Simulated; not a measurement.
# B2V2O6, r2SCAN: a self-consistent calculation at fixed positions

Program: an electronic-structure code (development build), plane waves with its own PAW datasets. The cell is a known structure type with other elements put in, at an estimated volume. It was generated, and needn't be a real material.

## Input

Lengths are in Å, energies in eV and positions fractional. Keys for the starting density, mixing and convergence are left out.

```yaml
crystal:
  lattice:
    - [2.21273231, 3.8325601, 0.0]
    - [-2.21273231, 3.8325601, 0.0]
    - [0.0, -2.55504007, 4.23013494]
  atoms:
    - { symbol: B, position: [0.15768, 0.15768, 0.47304] }
    - { symbol: B, position: [0.84232, 0.84232, 0.52696] }
    - { symbol: V, position: [0.3597, 0.3597, 0.0791] }
    - { symbol: V, position: [0.6403, 0.6403, 0.9209] }
    - { symbol: O, position: [0.56217, 0.95547, 0.72231] }
    - { symbol: O, position: [0.20467, 0.56217, 0.72231] }
    - { symbol: O, position: [0.95547, 0.20467, 0.72231] }
    - { symbol: O, position: [0.43783, 0.04453, 0.27769] }
    - { symbol: O, position: [0.79533, 0.43783, 0.27769] }
    - { symbol: O, position: [0.04453, 0.79533, 0.27769] }
kpoints:
  mp_grid: { grid: [5, 5, 4], shift: [0.0, 0.0, 0.5] }
magnetization:
  spin_polarized: false
scf:
  occupations: { method: fermi_dirac }
  lower_state_search: "off"
hamiltonian:
  pseudopotentials: { kind: paw }
  xc: r2scan
basis:
  ecutwfc: 500
```

## Result

- Free energy: -9560.7692 eV per cell, -956.0769 eV per atom (its zero depends on the PAW datasets)
- Energy extrapolated to zero smearing: -9560.6853 eV per cell
- Valence electrons: 68
- k-points at the start of the run: 50
- Spin: not polarised

Electrons near each atom are the smooth valence density's integral over a sphere (radii in Å: B 1.15, V 1.40, O 0.95). The spheres may overlap, only waves up to 11 Å⁻¹ are summed, and the values aren't ionic charges.

| Atom | Electrons |
|---|---|
| B 1 | 3.71 |
| B 2 | 3.71 |
| V 3 | 13.68 |
| V 4 | 13.68 |
| O 5 | 5.94 |
| O 6 | 5.94 |
| O 7 | 5.94 |
| O 8 | 5.94 |
| O 9 | 5.94 |
| O 10 | 5.94 |

Long-wave Fourier components of the smooth valence density, as the integral over the cell of the density times exp(-iG·r), in electrons:

| h k l | d, Å | Re | Im |
|---|---|---|---|
| 0 0 1 | 4.230 | 8.82 | 0.00 |
| 0 1 0 | 3.669 | -7.13 | 0.00 |
| 1 0 0 | 3.669 | -7.13 | 0.00 |
| 1 1 -1 | 3.669 | -7.13 | 0.00 |
| 0 1 -1 | 3.281 | -7.68 | 0.00 |
| 1 0 -1 | 3.281 | -7.68 | 0.00 |
| 1 1 0 | 3.281 | -7.68 | 0.00 |
| 0 1 1 | 2.444 | -12.2 | 0.00 |
| 1 1 -2 | 2.444 | -12.2 | 0.00 |
| 1 0 1 | 2.444 | -12.2 | 0.00 |
| 1 2 -1 | 2.213 | 4.14 | 0.00 |
| 1 -1 0 | 2.213 | 4.14 | 0.00 |
| 2 1 -1 | 2.213 | 4.14 | 0.00 |
| 0 1 -2 | 2.116 | 2.59 | 0.00 |

This state isn't known to be the ground state.
